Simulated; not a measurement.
# O16Li4Fe4P4, PBEsol +U: a self-consistent calculation at fixed positions

Program: an electronic-structure code (development build), plane waves with its own PAW datasets. The cell is a slab in vacuum. It was generated, and needn't be a real material.

## Input

Lengths are in Å, energies in eV and positions fractional. Keys for the starting density, mixing and convergence are left out.

```yaml
crystal:
  lattice:
    - [6.406016, 0.0, 0.0]
    - [0.033988, 4.991422, 0.0]
    - [0.0, 0.0, 25.05607158]
  atoms:
    - { symbol: O, position: [0.749553, 0.6313, 0.3639092] }
    - { symbol: O, position: [0.786603, 0.274079, 0.54791048] }
    - { symbol: O, position: [0.247596, 0.063228, 0.44824542] }
    - { symbol: O, position: [0.262782, 0.692087, 0.63803469] }
    - { symbol: O, position: [0.262883, 0.720217, 0.34983185] }
    - { symbol: O, position: [0.266627, 0.33813, 0.52929819] }
    - { symbol: O, position: [0.750715, 0.948938, 0.46310173] }
    - { symbol: O, position: [0.783638, 0.627938, 0.65124497] }
    - { symbol: Li, position: [0.7531, 0.373262, 0.46980278] }
    - { symbol: Li, position: [0.77999, 0.018983, 0.65243173] }
    - { symbol: Li, position: [0.243009, 0.270075, 0.33923913] }
    - { symbol: Li, position: [0.247762, 0.909101, 0.53467758] }
    - { symbol: Fe, position: [0.990396, 0.822789, 0.40215836], spin: 4.0 }
    - { symbol: Fe, position: [0.004807, 0.495651, 0.59430008], spin: -4.0 }
    - { symbol: Fe, position: [0.495141, 0.826016, 0.4017833], spin: 4.0 }
    - { symbol: Fe, position: [0.513671, 0.487459, 0.58890509], spin: -4.0 }
    - { symbol: P, position: [0.745463, 0.30147, 0.33937481] }
    - { symbol: P, position: [0.788779, 0.962577, 0.5273543] }
    - { symbol: P, position: [0.277879, 0.328845, 0.47536464] }
    - { symbol: P, position: [0.269223, 0.030404, 0.66076087] }
    - { symbol: O, position: [0.942634, 0.174944, 0.35928848] }
    - { symbol: O, position: [0.956265, 0.82018, 0.54581611] }
    - { symbol: O, position: [0.480106, 0.488662, 0.45305951] }
    - { symbol: O, position: [0.480755, 0.155591, 0.6378725] }
    - { symbol: O, position: [0.06421, 0.497477, 0.44791248] }
    - { symbol: O, position: [0.059725, 0.159707, 0.63079874] }
    - { symbol: O, position: [0.570148, 0.165384, 0.35005407] }
    - { symbol: O, position: [0.544054, 0.79664, 0.54781691] }
kpoints:
  mp_grid: { grid: [3, 4, 1], shift: [0.0, 0.0, 0.0] }
magnetization:
  spin_polarized: true
scf:
  occupations: { method: fermi_dirac, width: 0.0912 }
hamiltonian:
  pseudopotentials: { kind: paw }
  xc: pbesol
  hubbard:
    projectors: all-electron-ortho-atomic
    sites: [{ species: Fe, l: d, u_eff: 2.52 }]
efield:
  axis: 3
  dipole_correction: true
basis:
  ecutwfc: 420
```

## Result

- Free energy: -30536.6646 eV per cell, -1090.5952 eV per atom (its zero depends on the PAW datasets)
- Energy extrapolated to zero smearing: -30536.5890 eV per cell
- Valence electrons: 192
- k-points at the start of the run: 7
- Spin: collinear
- Total spin moment of the cell: about -0.3 μB

Electrons near each atom are the smooth valence density's integral over a sphere (radii in Å: O 0.95, Li 1.40, Fe 1.40, P 1.39). The spheres may overlap, only waves up to 11 Å⁻¹ are summed, and the values aren't ionic charges. The spin moments are the program's own, from other spheres that don't overlap.

| Atom | Electrons | Spin moment, μB |
|---|---|---|
| O 1 | 5.69 | 0.03 |
| O 2 | 5.79 | -0.05 |
| O 3 | 5.90 | 0.04 |
| O 4 | 5.61 | -0.06 |
| O 5 | 5.47 | 0.47 |
| O 6 | 6.09 | -0.02 |
| O 7 | 5.77 | 0.03 |
| O 8 | 5.43 | -0.55 |
| Li 9 | 3.37 | 0.00 |
| Li 10 | 3.07 | 0.00 |
| Li 11 | 2.63 | 0.00 |
| Li 12 | 3.15 | 0.00 |
| Fe 13 | 15.23 | 3.54 |
| Fe 14 | 15.35 | -3.58 |
| Fe 15 | 15.09 | 3.69 |
| Fe 16 | 15.37 | -3.26 |
| P 17 | 8.78 | -0.05 |
| P 18 | 8.82 | 0.00 |
| P 19 | 9.85 | 0.00 |
| P 20 | 6.42 | 0.04 |
| O 21 | 5.91 | -0.04 |
| O 22 | 6.11 | -0.02 |
| O 23 | 5.81 | 0.05 |
| O 24 | 5.78 | 0.04 |
| O 25 | 5.71 | 0.07 |
| O 26 | 5.77 | -0.02 |
| O 27 | 6.08 | -0.03 |
| O 28 | 5.69 | -0.07 |

Long-wave Fourier components of the smooth valence density, as its integral over the cell times exp(-iG·r), in electrons:

| h k l | d, Å | Re | Im |
|---|---|---|---|
| 0 0 1 | 25.056 | -152 | -2.01 |
| 0 0 2 | 12.528 | 60.7 | 1.37 |
| 0 0 3 | 8.352 | 25.5 | 1.92 |
| 1 0 0 | 6.406 | 0.84 | 2.76 |
| 0 0 4 | 6.264 | -62.1 | -5.22 |
| 1 0 1 | 6.206 | 3.02 | -0.52 |
| 1 0 -1 | 6.206 | -4.72 | -3.31 |
| 1 0 2 | 5.704 | -2.75 | -1.61 |
| 1 0 -2 | 5.704 | 3.74 | 1.61 |
| 1 0 3 | 5.083 | -1.44 | 2.18 |
| 1 0 -3 | 5.083 | 2.90 | 1.10 |
| 0 0 5 | 5.011 | 47.7 | 5.76 |
| 0 1 0 | 4.991 | -9.08 | 13.7 |
| 0 1 1 | 4.895 | 17.4 | -26.5 |

This state isn't known to be the ground state.
